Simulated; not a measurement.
# Nb2C4, a composed functional: a self-consistent calculation at fixed positions

Program: an electronic-structure code (development build), plane waves with its own PAW datasets. The cell is a known structure type with other elements put in, then strained and with its atoms displaced. It was generated, and needn't be a real material.

## Input

Lengths are in Å, energies in eV and positions fractional. Keys for the starting density, mixing and convergence are left out.

```yaml
crystal:
  lattice:
    - [0.030902, 3.117076, 3.092429]
    - [3.008229, 0.006484, 3.116847]
    - [3.019257, 3.152521, -0.004543]
  atoms:
    - { symbol: Nb, position: [0.99941, 0.958648, 0.074539] }
    - { symbol: Nb, position: [0.245618, 0.210296, 0.277003] }
    - { symbol: C, position: [0.633438, 0.631931, 0.633084] }
    - { symbol: C, position: [0.09761, 0.611185, 0.615986] }
    - { symbol: C, position: [0.619645, 0.616747, 0.153416] }
    - { symbol: C, position: [0.63296, 0.087307, 0.629364] }
kpoints:
  mp_grid: { grid: [3, 3, 3], shift: [0, 0, 0] }
magnetization:
  spin_polarized: false
scf:
  occupations: { method: gaussian, width: 0.0184 }
hamiltonian:
  pseudopotentials: { kind: paw }
  xc:
    exchange: hjs_pbesol
    correlation: pbesol
    exx: { coeff: 0.189, omega: 0.188 }
basis:
  ecutwfc: 420
```

## Result

The hybrid ran on the mesh above. Its free energy and density were then corrected to a 5×5×5 mesh, by adding the change that a PBEsol run showed between the two meshes.

- Free energy: -9995.0951 eV per cell, -1665.8492 eV per atom (its zero depends on the PAW datasets)
- Valence electrons: 42
- k-points at the start of the run: 14
- Spin: not polarised

Electrons near each atom are the smooth valence density's integral over a sphere (radii in Å: Nb 1.40, C 1.06). The spheres may overlap, only waves up to 11 Å⁻¹ are summed, and the values aren't ionic charges.

| Atom | Electrons |
|---|---|
| Nb 1 | 11.85 |
| Nb 2 | 11.72 |
| C 3 | 3.57 |
| C 4 | 3.59 |
| C 5 | 3.48 |
| C 6 | 3.56 |

Long-wave Fourier components of the smooth valence density, as its integral over the cell times exp(-iG·r), in electrons:

| h k l | d, Å | Re | Im |
|---|---|---|---|
| 0 0 1 | 3.572 | 1.76 | -8.16 |
| 1 1 1 | 3.567 | 4.31 | 1.74 |
| 0 1 0 | 3.555 | 6.22 | -1.70 |
| 1 0 0 | 3.518 | 4.89 | -3.80 |
| 1 0 1 | 3.131 | -1.28 | -2.31 |
| 1 1 0 | 3.107 | -0.97 | -0.17 |
| 0 1 1 | 2.998 | -0.16 | -2.06 |
| 0 1 -1 | 2.216 | 7.43 | 4.28 |
| 2 1 1 | 2.195 | 8.60 | -0.65 |
| 1 1 2 | 2.180 | 7.49 | -1.74 |
| 1 2 1 | 2.164 | 8.04 | 1.91 |
| 1 -1 0 | 2.151 | 8.08 | -1.77 |
| 1 0 -1 | 2.150 | 7.84 | 2.39 |
| 1 0 2 | 1.890 | 4.91 | 1.31 |

This state isn't known to be the ground state.
